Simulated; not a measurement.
# Ni2GeMn, r2SCAN: a self-consistent calculation at fixed positions

Program: an electronic-structure code (development build), plane waves with its own PAW datasets. The cell is a known structure type with other elements put in, then strained and with its atoms displaced. It was generated, and needn't be a real material.

## Input

Lengths are in Å, energies in eV and positions fractional. Keys for the starting density, mixing and convergence are left out.

```yaml
crystal:
  lattice:
    - [0.029428, 2.976648, 2.944689]
    - [2.990459, -0.003098, 2.977216]
    - [2.94374, 2.962456, 0.04362]
  atoms:
    - { symbol: Ni, position: [0.499567, 0.452646, 0.519025] }
    - { symbol: Ge, position: [0.753051, 0.733034, 0.769099] }
    - { symbol: Mn, position: [0.258795, 0.235875, 0.235479] }
    - { symbol: Ni, position: [0.999087, 0.001202, 0.991413] }
kpoints:
  mp_grid: { grid: [5, 5, 5], shift: [0.0, 0.0, 0.0] }
magnetization:
  spin_polarized: false
scf:
  occupations: { method: tetrahedron }
  lower_state_search: "off"
hamiltonian:
  pseudopotentials: { kind: paw }
  xc: r2scan
basis:
  ecutwfc: 500
```

## Result

- Free energy: -19895.9222 eV per cell, -4973.9805 eV per atom (its zero depends on the PAW datasets)
- Valence electrons: 65
- k-points at the start of the run: 63
- Spin: not polarised

Electrons near each atom are the smooth valence density's integral over a sphere (radii in Å: Ni 1.38, Ge 1.40, Mn 1.40). The spheres may overlap, only waves up to 11 Å⁻¹ are summed, and the values aren't ionic charges.

| Atom | Electrons |
|---|---|
| Ni 1 | 17.88 |
| Ge 2 | 13.22 |
| Mn 3 | 14.58 |
| Ni 4 | 17.87 |

Long-wave Fourier components of the smooth valence density, as the integral over the cell of the density times exp(-iG·r), in electrons:

| h k l | d, Å | Re | Im |
|---|---|---|---|
| 0 1 0 | 3.443 | 0.53 | -5.25 |
| 1 1 1 | 3.438 | -1.53 | -1.07 |
| 1 0 0 | 3.392 | -0.42 | -0.80 |
| 0 0 1 | 3.371 | 2.34 | 1.61 |
| 1 0 1 | 2.971 | 7.22 | 0.18 |
| 0 1 1 | 2.952 | 7.17 | 1.31 |
| 1 1 0 | 2.938 | 6.66 | 2.82 |
| 1 2 1 | 2.110 | 35.9 | 7.76 |
| 1 -1 0 | 2.100 | 36.6 | -5.09 |
| 2 1 1 | 2.093 | 36.9 | 2.77 |
| 1 1 2 | 2.088 | 36.7 | 2.34 |
| 0 1 -1 | 2.085 | 35.8 | 5.39 |
| 1 0 -1 | 2.056 | 36.3 | 0.42 |
| 0 2 1 | 1.795 | -0.10 | -4.20 |

This state isn't known to be the ground state. Spin polarisation was switched off, and a magnetic state may lie much lower.
